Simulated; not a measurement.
# LuOF3, r2SCAN: a self-consistent calculation at fixed positions

Program: an electronic-structure code (development build), plane waves with its own PAW datasets. The system is an isolated atom, molecule or cluster in a periodic box.

## Input

Lengths are in Å, energies in eV and positions fractional. Keys for the starting density, mixing and convergence are left out.

```yaml
crystal:
  lattice:
    - [14.760991, 0.0, 0.0]
    - [0.0, 14.760991, 0.0]
    - [0.0, 0.0, 14.760991]
  atoms:
    - { symbol: Lu, position: [0.5, 0.5, 0.5] }
    - { symbol: O, position: [0.586280953, 0.586280953, 0.586280953] }
    - { symbol: F, position: [0.594433284, 0.405566716, 0.405566716] }
    - { symbol: F, position: [0.405566716, 0.594433284, 0.405566716] }
    - { symbol: F, position: [0.405566716, 0.405566716, 0.594433284] }
kpoints:
  mp_grid: { grid: [1, 1, 1], shift: [0.0, 0.0, 0.0] }
magnetization:
  spin_polarized: false
scf:
  occupations: { method: fermi_dirac }
  lower_state_search: "off"
hamiltonian:
  pseudopotentials: { kind: paw }
  xc: r2scan
basis:
  ecutwfc: 500
```

## Result

- Free energy: -17736.8001 eV per cell, -3547.3600 eV per atom (its zero depends on the PAW datasets)
- Energy extrapolated to zero smearing: -17736.5681 eV per cell
- Valence electrons: 52
- k-points at the start of the run: 1
- Spin: not polarised

Electrons near each atom are the smooth valence density's integral over a sphere (radii in Å: Lu 1.40, O 0.95, F 0.96). The spheres may overlap, only waves up to 11 Å⁻¹ are summed, and the values aren't ionic charges.

| Atom | Electrons |
|---|---|
| Lu 1 | 22.53 |
| O 2 | 5.28 |
| F 3 | 6.55 |
| F 4 | 6.55 |
| F 5 | 6.55 |

Long-wave Fourier components of the smooth valence density, as its integral over the cell times exp(-iG·r), in electrons:

| h k l | d, Å | Re | Im |
|---|---|---|---|
| 0 0 1 | 14.761 | -46.6 | -0.88 |
| 0 1 0 | 14.761 | -46.6 | -0.88 |
| 1 0 0 | 14.761 | -46.6 | -0.88 |
| 0 1 1 | 10.438 | 42.8 | 1.28 |
| 0 1 -1 | 10.438 | 41.5 | 0.00 |
| 1 0 1 | 10.438 | 42.8 | 1.28 |
| 1 0 -1 | 10.438 | 41.5 | 0.00 |
| 1 1 0 | 10.438 | 42.8 | 1.28 |
| 1 -1 0 | 10.438 | 41.5 | 0.00 |
| 1 1 1 | 8.522 | -39.8 | -5.92 |
| 1 1 -1 | 8.522 | -37.9 | 4.10 |
| 1 -1 1 | 8.522 | -37.9 | 4.10 |
| 1 -1 -1 | 8.522 | -37.9 | -4.10 |
| 0 0 2 | 7.380 | 32.8 | 1.27 |

This state isn't known to be the ground state.
